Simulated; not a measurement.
# P2TmGe2, BLYP: a self-consistent calculation at fixed positions

Program: an electronic-structure code (development build), plane waves with its own PAW datasets. The cell is a known structure type with other elements put in, at an estimated volume. It was generated, and needn't be a real material.

## Input

Lengths are in Å, energies in eV and positions fractional. Keys for the starting density, mixing and convergence are left out.

```yaml
crystal:
  lattice:
    - [0.0, 4.18948, 0.0]
    - [4.18948, 0.0, 0.0]
    - [2.09474, 2.09474, -5.420317]
  atoms:
    - { symbol: P, position: [0.3823, 0.3823, 0.2354] }
    - { symbol: P, position: [0.6177, 0.6177, 0.7646] }
    - { symbol: Tm, position: [0.0, 0.0, 0.0] }
    - { symbol: Ge, position: [0.75, 0.25, 0.5] }
    - { symbol: Ge, position: [0.25, 0.75, 0.5] }
kpoints:
  mp_grid: { grid: [5, 5, 4], shift: [0.5, 0.5, 0.5] }
magnetization:
  spin_polarized: false
scf:
  occupations: { method: fermi_dirac }
  lower_state_search: "off"
hamiltonian:
  pseudopotentials: { kind: paw }
  xc: blyp
basis:
  ecutwfc: 420
```

## Result

- Free energy: -23063.3330 eV per cell, -4612.6666 eV per atom (its zero depends on the PAW datasets)
- Energy extrapolated to zero smearing: -23063.1381 eV per cell
- Valence electrons: 61
- k-points at the start of the run: 30
- Spin: not polarised

Electrons near each atom are the smooth valence density's integral over a sphere (radii in Å: P 1.39, Tm 1.40, Ge 1.40). The spheres may overlap, only waves up to 11 Å⁻¹ are summed, and the values aren't ionic charges.

| Atom | Electrons |
|---|---|
| P 1 | 4.67 |
| P 2 | 4.67 |
| Tm 3 | 20.80 |
| Ge 4 | 12.99 |
| Ge 5 | 12.99 |

Long-wave Fourier components of the smooth valence density, as its integral over the cell times exp(-iG·r), in electrons:

| h k l | d, Å | Re | Im |
|---|---|---|---|
| 0 0 1 | 5.420 | -3.81 | 0.00 |
| 0 1 0 | 3.908 | 13.8 | 0.00 |
| 0 1 1 | 3.908 | 13.8 | 0.00 |
| 1 0 0 | 3.908 | 13.8 | 0.00 |
| 1 0 1 | 3.908 | 13.8 | 0.00 |
| 1 1 1 | 2.962 | -0.04 | 0.00 |
| 1 -1 0 | 2.962 | -0.03 | 0.00 |
| 0 1 2 | 2.736 | 16.7 | 0.00 |
| 0 1 -1 | 2.736 | 16.7 | 0.00 |
| 1 0 2 | 2.736 | 16.7 | 0.00 |
| 1 0 -1 | 2.736 | 16.7 | 0.00 |
| 0 0 2 | 2.710 | 30.3 | 0.00 |
| 1 1 0 | 2.599 | 32.4 | 0.00 |
| 1 1 2 | 2.599 | 32.4 | 0.00 |

This state isn't known to be the ground state.
